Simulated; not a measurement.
# F6CuSn, HSE06: a self-consistent calculation at fixed positions

Program: an electronic-structure code (development build), plane waves with its own PAW datasets. The cell is a known structure type with other elements put in, at an estimated volume. It was generated, and needn't be a real material.

## Input

Lengths are in Å, energies in eV and positions fractional. Keys for the starting density, mixing and convergence are left out.

```yaml
crystal:
  lattice:
    - [5.033793, 0.0, 0.0]
    - [-2.446333, 4.453534, 0.0]
    - [0.066559, -2.655945, 4.756045]
  atoms:
    - { symbol: F, position: [0.2508, 0.8537, 0.7367] }
    - { symbol: F, position: [0.7492, 0.1463, 0.2633] }
    - { symbol: F, position: [0.5758, 0.4399, 0.7232] }
    - { symbol: F, position: [0.4242, 0.5601, 0.2768] }
    - { symbol: F, position: [0.8644, 0.1243, 0.7376] }
    - { symbol: F, position: [0.1356, 0.8757, 0.2624] }
    - { symbol: Cu, position: [0.0, 0.0, 0.0] }
    - { symbol: Sn, position: [0.5, 0.0, 0.5] }
kpoints:
  mp_grid: { grid: [3, 3, 2], shift: [0, 0, 0] }
magnetization:
  spin_polarized: false
scf:
  occupations: { method: fermi_dirac, width: 0.0782 }
hamiltonian:
  pseudopotentials: { kind: paw }
  xc: hse06
basis:
  ecutwfc: 420
```

## Result

The hybrid ran on the mesh above. Its free energy and density were then corrected to a 4×5×4 mesh, by adding the change that a PBE run showed between the two meshes.

- Free energy: -17500.3662 eV per cell, -2187.5458 eV per atom (its zero depends on the PAW datasets)
- Valence electrons: 75
- k-points at the start of the run: 10
- Spin: not polarised

Electrons near each atom are the smooth valence density's integral over a sphere (radii in Å: F 0.96, Cu 1.40, Sn 1.40). The spheres may overlap, only waves up to 11 Å⁻¹ are summed, and the values aren't ionic charges.

| Atom | Electrons |
|---|---|
| F 1 | 6.79 |
| F 2 | 6.79 |
| F 3 | 6.81 |
| F 4 | 6.81 |
| F 5 | 6.79 |
| F 6 | 6.79 |
| Cu 7 | 18.19 |
| Sn 8 | 13.56 |

Long-wave Fourier components of the smooth valence density, as its integral over the cell times exp(-iG·r), in electrons:

| h k l | d, Å | Re | Im |
|---|---|---|---|
| 0 0 1 | 4.756 | 1.79 | 0.00 |
| 1 0 0 | 4.274 | 3.11 | 0.00 |
| 1 -1 0 | 4.177 | 3.67 | 0.00 |
| 0 1 -1 | 4.166 | 3.34 | 0.00 |
| 0 1 0 | 3.888 | 29.8 | 0.00 |
| 1 -1 1 | 3.695 | 28.4 | 0.00 |
| 1 0 -1 | 3.663 | 28.3 | 0.00 |
| 1 0 1 | 2.846 | 20.6 | 0.00 |
| 1 -1 -1 | 2.776 | 17.3 | 0.00 |
| 0 1 -2 | 2.697 | 17.8 | 0.00 |
| 1 1 -1 | 2.569 | 11.0 | 0.00 |
| 1 -2 1 | 2.537 | 3.75 | 0.00 |
| 2 -1 0 | 2.516 | 4.17 | 0.00 |
| 0 1 1 | 2.476 | 9.49 | 0.00 |

This state isn't known to be the ground state.
